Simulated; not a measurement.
# O3PbTi, r2SCAN with spin-orbit coupling: a self-consistent calculation at fixed positions

Program: an electronic-structure code (development build), plane waves with its own PAW datasets. The cell is strained, with displaced atoms. It was generated, and needn't be a real material.

## Input

Lengths are in Å, energies in eV and positions fractional. Keys for the starting density, mixing and convergence are left out.

```yaml
crystal:
  lattice:
    - [3.77414902, -0.08604097, 0.02952418]
    - [-0.08604097, 3.82840402, 0.01923316]
    - [0.03127042, 0.02037073, 4.15202538]
  atoms:
    - { symbol: O, position: [0.50116415, 0.99859265, 0.60840155] }
    - { symbol: O, position: [0.99698434, 0.50258465, 0.61705361] }
    - { symbol: O, position: [0.4946819, 0.49916581, 0.13642196] }
    - { symbol: Pb, position: [0.9970223, 0.00181232, 0.99755545] }
    - { symbol: Ti, position: [0.49928309, 0.4963785, 0.52686881], spin: 1, spin_axis: [0.00753, 0.00491, 0.99996] }
kpoints:
  mp_grid: { grid: [5, 5, 4], shift: [0.5, 0.5, 0.5] }
magnetization:
  noncollinear: true
  spin_orbit: true
scf:
  occupations: { method: fermi_dirac, width: 0.0574 }
hamiltonian:
  pseudopotentials: { kind: paw_fr }
  xc: r2scan
basis:
  ecutwfc: 500
```

## Result

- Free energy: -16100.8426 eV per cell, -3220.1685 eV per atom (its zero depends on the PAW datasets)
- Energy extrapolated to zero smearing: -16100.8426 eV per cell
- Valence electrons: 44
- k-points at the start of the run: 100
- Spin: spinor wavefunctions, with every site's spin moment under 0.01 μB

Electrons near each atom are the smooth valence density's integral over a sphere (radii in Å: O 0.95, Pb 1.40, Ti 1.40). The spheres may overlap, only waves up to 11 Å⁻¹ are summed, and the values aren't ionic charges.

| Atom | Electrons |
|---|---|
| O 1 | 5.78 |
| O 2 | 5.80 |
| O 3 | 5.86 |
| Pb 4 | 11.89 |
| Ti 5 | 12.83 |

Long-wave Fourier components of the smooth valence density, as the integral over the cell of the density times exp(-iG·r), in electrons:

| h k l | d, Å | Re | Im |
|---|---|---|---|
| 0 0 1 | 4.152 | -3.59 | 4.43 |
| 0 1 0 | 3.825 | -4.33 | -0.19 |
| 1 0 0 | 3.771 | -4.33 | 0.10 |
| 0 1 1 | 2.828 | 10.7 | 2.02 |
| 1 0 1 | 2.813 | 10.9 | 2.37 |
| 0 1 -1 | 2.799 | 10.7 | -2.04 |
| 1 0 -1 | 2.770 | 11.1 | -2.38 |
| 1 -1 0 | 2.748 | 9.19 | 0.12 |
| 1 1 0 | 2.627 | 8.75 | 0.37 |
| 1 -1 1 | 2.296 | 7.85 | -6.14 |
| 1 -1 -1 | 2.288 | 7.52 | 6.87 |
| 1 1 1 | 2.238 | 7.51 | -6.34 |
| 1 1 -1 | 2.202 | 7.15 | 6.20 |
| 0 0 2 | 2.076 | 9.77 | -11.1 |

This state isn't known to be the ground state.
